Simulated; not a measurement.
# Se2Sn2Hf2, r2SCAN: a self-consistent calculation at fixed positions

Program: an electronic-structure code (development build), plane waves with its own PAW datasets. The cell is disordered. It was generated, and needn't be a real material.

## Input

Lengths are in Å, energies in eV and positions fractional. Keys for the starting density, mixing and convergence are left out.

```yaml
crystal:
  lattice:
    - [5.464649, -0.79814, -1.381094]
    - [0.907438, 4.85161, -0.294205]
    - [0.240997, -0.491397, 4.753892]
  atoms:
    - { symbol: Se, position: [0.060347, 0.407024, 0.153359] }
    - { symbol: Se, position: [0.039621, 0.89909, 0.089096] }
    - { symbol: Sn, position: [0.153368, 0.263233, 0.65338] }
    - { symbol: Sn, position: [0.310833, 0.742539, 0.545871] }
    - { symbol: Hf, position: [0.596262, 0.630814, 0.086987] }
    - { symbol: Hf, position: [0.635259, 0.189957, 0.513986] }
kpoints:
  mp_grid: { grid: [3, 4, 4], shift: [0.5, 0.5, 0.5] }
magnetization:
  spin_polarized: false
scf:
  occupations: { method: gaussian, width: 0.0166 }
  lower_state_search: "off"
hamiltonian:
  pseudopotentials: { kind: paw }
  xc: r2scan
basis:
  ecutwfc: 500
```

## Result

- Free energy: -54494.7224 eV per cell, -9082.4537 eV per atom (its zero depends on the PAW datasets)
- Energy extrapolated to zero smearing: -54494.7223 eV per cell
- Valence electrons: 112
- k-points at the start of the run: 24
- Spin: not polarised

Electrons near each atom are the smooth valence density's integral over a sphere (radii in Å: Se 1.40, Sn 1.40, Hf 1.40). The spheres may overlap, only waves up to 11 Å⁻¹ are summed, and the values aren't ionic charges.

| Atom | Electrons |
|---|---|
| Se 1 | 15.50 |
| Se 2 | 15.27 |
| Sn 3 | 12.65 |
| Sn 4 | 12.65 |
| Hf 5 | 23.90 |
| Hf 6 | 23.86 |

Long-wave Fourier components of the smooth valence density, as its integral over the cell times exp(-iG·r), in electrons:

| h k l | d, Å | Re | Im |
|---|---|---|---|
| 1 0 0 | 5.599 | -4.70 | 0.92 |
| 0 1 0 | 4.886 | -8.66 | -3.73 |
| 0 0 1 | 4.660 | -0.69 | -15.3 |
| 1 0 -1 | 3.931 | 7.89 | 7.96 |
| 1 1 0 | 3.732 | 12.0 | -7.89 |
| 0 1 -1 | 3.644 | -27.3 | 18.9 |
| 1 -1 0 | 3.634 | 0.17 | 8.07 |
| 1 0 1 | 3.312 | 22.7 | -2.26 |
| 1 1 -1 | 3.296 | -1.02 | -23.1 |
| 0 1 1 | 3.154 | -2.52 | 35.6 |
| 1 -1 -1 | 2.873 | 35.2 | 6.30 |
| 1 -1 1 | 2.858 | 35.5 | -4.87 |
| 2 0 0 | 2.800 | 12.5 | -46.0 |
| 1 1 1 | 2.638 | -11.4 | -21.5 |

This state isn't known to be the ground state.
